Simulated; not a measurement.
# Zr4N4Se2, a composed functional: a self-consistent calculation at fixed positions

Program: an electronic-structure code (development build), plane waves with its own PAW datasets. The cell is a known structure type with other elements put in, at an estimated volume. It was generated, and needn't be a real material.

## Input

Lengths are in Å, energies in eV and positions fractional. Keys for the starting density, mixing and convergence are left out.

```yaml
crystal:
  lattice:
    - [3.686352, 0.0, 0.0]
    - [-1.843176, 3.192476, 0.0]
    - [0.0, 0.0, 13.085476]
  atoms:
    - { symbol: Zr, position: [0.3333, 0.6667, 0.8975] }
    - { symbol: Zr, position: [0.6666, 0.3333, 0.3975] }
    - { symbol: Zr, position: [0.3333, 0.6667, 0.6025] }
    - { symbol: Zr, position: [0.6667, 0.3334, 0.1025] }
    - { symbol: "N", position: [0.3333, 0.6667, 0.0809] }
    - { symbol: "N", position: [0.6666, 0.3333, 0.5809] }
    - { symbol: "N", position: [0.3333, 0.6667, 0.4191] }
    - { symbol: "N", position: [0.6667, 0.3334, 0.9191] }
    - { symbol: Se, position: [0.0, 0.0, 0.25] }
    - { symbol: Se, position: [0.0, 0.0, 0.75] }
kpoints:
  mp_grid: { grid: [6, 6, 2], shift: [0.0, 0.0, 0.0] }
magnetization:
  spin_polarized: false
scf:
  occupations: { method: fermi_dirac, width: 0.0762 }
  lower_state_search: "off"
hamiltonian:
  pseudopotentials: { kind: paw }
  xc: { exchange: r2scan, correlation: pbe }
basis:
  ecutwfc: 500
```

## Result

- Free energy: -29291.5774 eV per cell, -2929.1577 eV per atom (its zero depends on the PAW datasets)
- Energy extrapolated to zero smearing: -29291.5772 eV per cell
- Valence electrons: 100
- k-points at the start of the run: 26
- Spin: not polarised

Electrons near each atom are the smooth valence density's integral over a sphere (radii in Å: Zr 1.40, N 1.02, Se 1.40). The spheres may overlap, only waves up to 11 Å⁻¹ are summed, and the values aren't ionic charges.

| Atom | Electrons |
|---|---|
| Zr 1 | 10.10 |
| Zr 2 | 10.10 |
| Zr 3 | 10.10 |
| Zr 4 | 10.10 |
| N 5 | 5.01 |
| N 6 | 5.01 |
| N 7 | 5.01 |
| N 8 | 5.01 |
| Se 9 | 15.31 |
| Se 10 | 15.31 |

Long-wave Fourier components of the smooth valence density, as its integral over the cell times exp(-iG·r), in electrons:

| h k l | d, Å | Re | Im |
|---|---|---|---|
| 0 0 2 | 6.543 | -8.33 | 0.00 |
| 0 0 4 | 3.271 | -5.18 | 0.00 |
| 0 1 0 | 3.192 | 2.70 | 0.00 |
| 1 0 0 | 3.192 | 2.70 | 0.00 |
| 1 -1 0 | 3.192 | 2.69 | -0.01 |
| 0 1 1 | 3.102 | -6.46 | 0.00 |
| 0 1 -1 | 3.102 | 6.45 | 0.00 |
| 1 0 1 | 3.102 | 6.46 | 0.00 |
| 1 0 -1 | 3.102 | -6.45 | 0.00 |
| 1 -1 1 | 3.102 | -6.45 | 0.00 |
| 1 -1 -1 | 3.102 | 6.45 | 0.00 |
| 0 1 2 | 2.869 | -28.1 | 0.00 |
| 0 1 -2 | 2.869 | -28.1 | 0.00 |
| 1 0 2 | 2.869 | -28.1 | 0.00 |

This state isn't known to be the ground state.
